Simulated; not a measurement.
# Cu2O4Ca4Cl4, a composed functional: a self-consistent calculation at fixed positions

Program: an electronic-structure code (development build), plane waves with its own PAW datasets. The cell is a slab in vacuum. It was generated, and needn't be a real material.

## Input

Lengths are in Å, energies in eV and positions fractional. Keys for the starting density, mixing and convergence are left out.

```yaml
crystal:
  lattice:
    - [8.000681, 0.0, 0.0]
    - [0.968535, 3.739286, 0.0]
    - [0.0, 0.0, 23.51530437]
  atoms:
    - { symbol: Cu, position: [0.105009, 0.894346, 0.45627934] }
    - { symbol: Cu, position: [0.221988, 0.880004, 0.62002438] }
    - { symbol: O, position: [0.083591, 0.440392, 0.45363992] }
    - { symbol: O, position: [0.220978, 0.413385, 0.62038537] }
    - { symbol: O, position: [0.014483, 0.037348, 0.36990038] }
    - { symbol: O, position: [0.177985, 0.918244, 0.54292252] }
    - { symbol: Ca, position: [0.230058, 0.402571, 0.36146672] }
    - { symbol: Ca, position: [0.366908, 0.308154, 0.52193548] }
    - { symbol: Ca, position: [0.833065, 0.535857, 0.39966011] }
    - { symbol: Ca, position: [0.966984, 0.540178, 0.55002549] }
    - { symbol: Cl, position: [0.725945, 0.133086, 0.48015698] }
    - { symbol: Cl, position: [0.896287, 0.087911, 0.63853328] }
    - { symbol: Cl, position: [0.438122, 0.759628, 0.41900077] }
    - { symbol: Cl, position: [0.57227, 0.704503, 0.58783387] }
kpoints:
  mp_grid: { grid: [3, 5, 1], shift: [0.5, 0.0, 0.0] }
magnetization:
  spin_polarized: false
scf:
  occupations: { method: fermi_dirac, width: 0.1369 }
  lower_state_search: "off"
hamiltonian:
  pseudopotentials: { kind: paw }
  xc: { exchange: { pbe: 0.33, b88: 0.67 }, correlation: vwn5 }
efield:
  axis: 3
  dipole_correction: true
basis:
  ecutwfc: 420
```

## Result

- Free energy: -27413.2164 eV per cell, -1958.0869 eV per atom (its zero depends on the PAW datasets)
- Energy extrapolated to zero smearing: -27413.0287 eV per cell
- Valence electrons: 130
- k-points at the start of the run: 8
- Spin: not polarised

Electrons near each atom are the smooth valence density's integral over a sphere (radii in Å: Cu 1.40, O 0.95, Ca 1.40, Cl 1.28). The spheres may overlap, only waves up to 11 Å⁻¹ are summed, and the values aren't ionic charges.

| Atom | Electrons |
|---|---|
| Cu 1 | 19.00 |
| Cu 2 | 18.97 |
| O 3 | 5.76 |
| O 4 | 5.61 |
| O 5 | 5.60 |
| O 6 | 5.70 |
| Ca 7 | 8.40 |
| Ca 8 | 8.43 |
| Ca 9 | 8.54 |
| Ca 10 | 8.43 |
| Cl 11 | 6.31 |
| Cl 12 | 6.18 |
| Cl 13 | 6.29 |
| Cl 14 | 6.22 |

Long-wave Fourier components of the smooth valence density, as its integral over the cell times exp(-iG·r), in electrons:

| h k l | d, Å | Re | Im |
|---|---|---|---|
| 0 0 1 | 23.515 | -109 | 3.34 |
| 0 0 2 | 11.758 | 56.9 | -3.80 |
| 0 0 3 | 7.838 | -3.35 | -0.23 |
| 1 0 0 | 7.745 | 32.8 | -38.4 |
| 1 0 1 | 7.356 | -20.4 | 27.2 |
| 1 0 -1 | 7.356 | -33.5 | 34.9 |
| 1 0 2 | 6.468 | 2.62 | -5.92 |
| 1 0 -2 | 6.468 | 23.9 | -20.7 |
| 0 0 4 | 5.879 | -27.2 | 7.67 |
| 1 0 3 | 5.509 | 9.78 | -14.2 |
| 1 0 -3 | 5.509 | -9.89 | 5.59 |
| 0 0 5 | 4.703 | 27.5 | -15.0 |
| 1 0 4 | 4.683 | -8.90 | 23.5 |
| 1 0 -4 | 4.683 | -2.86 | 1.74 |

This state isn't known to be the ground state.
